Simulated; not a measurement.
# Ni2P2O8, r2SCAN: a self-consistent calculation at fixed positions

Program: an electronic-structure code (development build), plane waves with its own PAW datasets. The cell is a known structure type with other elements put in, at an estimated volume. It was generated, and needn't be a real material.

## Input

Lengths are in Å, energies in eV and positions fractional. Keys for the starting density, mixing and convergence are left out.

```yaml
crystal:
  lattice:
    - [2.48516476, 4.30443059, 0.0]
    - [-2.48516476, 4.30443059, 0.0]
    - [0.0, 0.0, 8.13577492]
  atoms:
    - { symbol: Ni, position: [0.33333, 0.33334, 0.0625] }
    - { symbol: Ni, position: [0.66666, 0.66667, 0.5625] }
    - { symbol: P, position: [0.33333, 0.33334, 0.4365] }
    - { symbol: P, position: [0.66666, 0.66667, 0.9365] }
    - { symbol: O, position: [0.33333, 0.33334, 0.2616] }
    - { symbol: O, position: [0.66666, 0.66667, 0.7616] }
    - { symbol: O, position: [0.5109, 0.9782, 0.9954] }
    - { symbol: O, position: [0.0218, 0.4891, 0.4954] }
    - { symbol: O, position: [0.5109, 0.5109, 0.9954] }
    - { symbol: O, position: [0.4891, 0.0218, 0.4954] }
    - { symbol: O, position: [0.9782, 0.5109, 0.9954] }
    - { symbol: O, position: [0.4891, 0.4891, 0.4954] }
kpoints:
  mp_grid: { grid: [4, 4, 3], shift: [0.0, 0.0, 0.0] }
magnetization:
  spin_polarized: false
scf:
  occupations: { method: fermi_dirac }
  lower_state_search: "off"
hamiltonian:
  pseudopotentials: { kind: paw }
  xc: r2scan
basis:
  ecutwfc: 500
```

## Result

- Free energy: -17746.1055 eV per cell, -1478.8421 eV per atom (its zero depends on the PAW datasets)
- Energy extrapolated to zero smearing: -17745.9033 eV per cell
- Valence electrons: 94
- k-points at the start of the run: 8
- Spin: not polarised

Electrons near each atom are the smooth valence density's integral over a sphere (radii in Å: Ni 1.38, P 1.39, O 0.95). The spheres may overlap, only waves up to 11 Å⁻¹ are summed, and the values aren't ionic charges.

| Atom | Electrons |
|---|---|
| Ni 1 | 21.08 |
| Ni 2 | 21.08 |
| P 3 | 12.42 |
| P 4 | 12.42 |
| O 5 | 6.22 |
| O 6 | 6.22 |
| O 7 | 6.22 |
| O 8 | 6.22 |
| O 9 | 6.22 |
| O 10 | 6.22 |
| O 11 | 6.22 |
| O 12 | 6.22 |

Long-wave Fourier components of the smooth valence density, as its integral over the cell times exp(-iG·r), in electrons:

| h k l | d, Å | Re | Im |
|---|---|---|---|
| 0 1 0 | 4.304 | -33.9 | 0.00 |
| 1 1 0 | 4.304 | -33.9 | 0.00 |
| 1 0 0 | 4.304 | -33.9 | 0.00 |
| 0 0 2 | 4.068 | 45.6 | -14.2 |
| 0 1 1 | 3.805 | -20.1 | -16.3 |
| 0 1 -1 | 3.805 | 20.1 | -16.3 |
| 1 0 1 | 3.805 | -20.1 | -16.3 |
| 1 0 -1 | 3.805 | 20.1 | -16.3 |
| 1 1 1 | 3.805 | 20.1 | 16.3 |
| 1 1 -1 | 3.805 | -20.1 | 16.3 |
| 0 1 2 | 2.957 | -15.0 | 7.12 |
| 0 1 -2 | 2.957 | -15.0 | -7.12 |
| 1 0 2 | 2.957 | -15.0 | 7.12 |
| 1 0 -2 | 2.957 | -15.0 | -7.12 |

This state isn't known to be the ground state.
